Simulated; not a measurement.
# Ca4OAs2, PBEsol: a self-consistent calculation at fixed positions

Program: an electronic-structure code (development build), plane waves with its own PAW datasets. The cell is a known structure type with other elements put in, then strained and with its atoms displaced. It was generated, and needn't be a real material.

## Input

Lengths are in Å, energies in eV and positions fractional. Keys for the starting density, mixing and convergence are left out.

```yaml
crystal:
  lattice:
    - [0.014335, 4.580865, 0.015326]
    - [4.653844, 0.014335, -0.013248]
    - [2.357234, 2.270825, -8.080772]
  atoms:
    - { symbol: Ca, position: [0.41676, 0.949871, 0.047112] }
    - { symbol: Ca, position: [0.031705, 0.527278, 0.018445] }
    - { symbol: Ca, position: [0.320678, 0.328604, 0.31029] }
    - { symbol: Ca, position: [0.676056, 0.644254, 0.632807] }
    - { symbol: O, position: [0.526559, 0.45579, 0.992504] }
    - { symbol: As, position: [0.134736, 0.150586, 0.69109] }
    - { symbol: As, position: [0.858979, 0.866087, 0.278665] }
kpoints:
  mp_grid: { grid: [4, 4, 3], shift: [0.0, 0.0, 0.5] }
magnetization:
  spin_polarized: false
scf:
  occupations: { method: fermi_dirac }
  lower_state_search: "off"
hamiltonian:
  pseudopotentials: { kind: paw }
  xc: pbesol
basis:
  ecutwfc: 420
```

## Result

- Free energy: -17369.2867 eV per cell, -2481.3267 eV per atom (its zero depends on the PAW datasets)
- Energy extrapolated to zero smearing: -17369.2812 eV per cell
- Valence electrons: 76
- k-points at the start of the run: 26
- Spin: not polarised

Electrons near each atom are the smooth valence density's integral over a sphere (radii in Å: Ca 1.40, O 0.95, As 1.40). The spheres may overlap, only waves up to 11 Å⁻¹ are summed, and the values aren't ionic charges.

| Atom | Electrons |
|---|---|
| Ca 1 | 8.63 |
| Ca 2 | 8.61 |
| Ca 3 | 8.44 |
| Ca 4 | 8.34 |
| O 5 | 5.60 |
| As 6 | 13.91 |
| As 7 | 14.13 |

Long-wave Fourier components of the smooth valence density, as its integral over the cell times exp(-iG·r), in electrons:

| h k l | d, Å | Re | Im |
|---|---|---|---|
| 0 0 1 | 8.082 | 6.29 | -5.67 |
| 0 1 1 | 4.479 | 3.77 | -0.48 |
| 0 1 0 | 4.465 | 2.27 | 0.49 |
| 1 0 0 | 4.415 | 5.30 | -3.97 |
| 1 0 1 | 4.399 | 0.71 | -3.09 |
| 0 0 2 | 4.041 | -7.99 | -11.1 |
| 0 1 2 | 3.532 | -13.9 | 1.39 |
| 0 1 -1 | 3.512 | -13.8 | 4.68 |
| 1 0 -1 | 3.501 | -10.7 | -4.60 |
| 1 0 2 | 3.478 | -14.5 | -1.73 |
| 1 1 1 | 3.275 | 27.0 | 5.02 |
| 1 -1 0 | 3.254 | 25.5 | -2.51 |
| 1 1 0 | 3.036 | -14.1 | -1.95 |
| 1 1 2 | 3.034 | -18.2 | -1.13 |

This state isn't known to be the ground state.
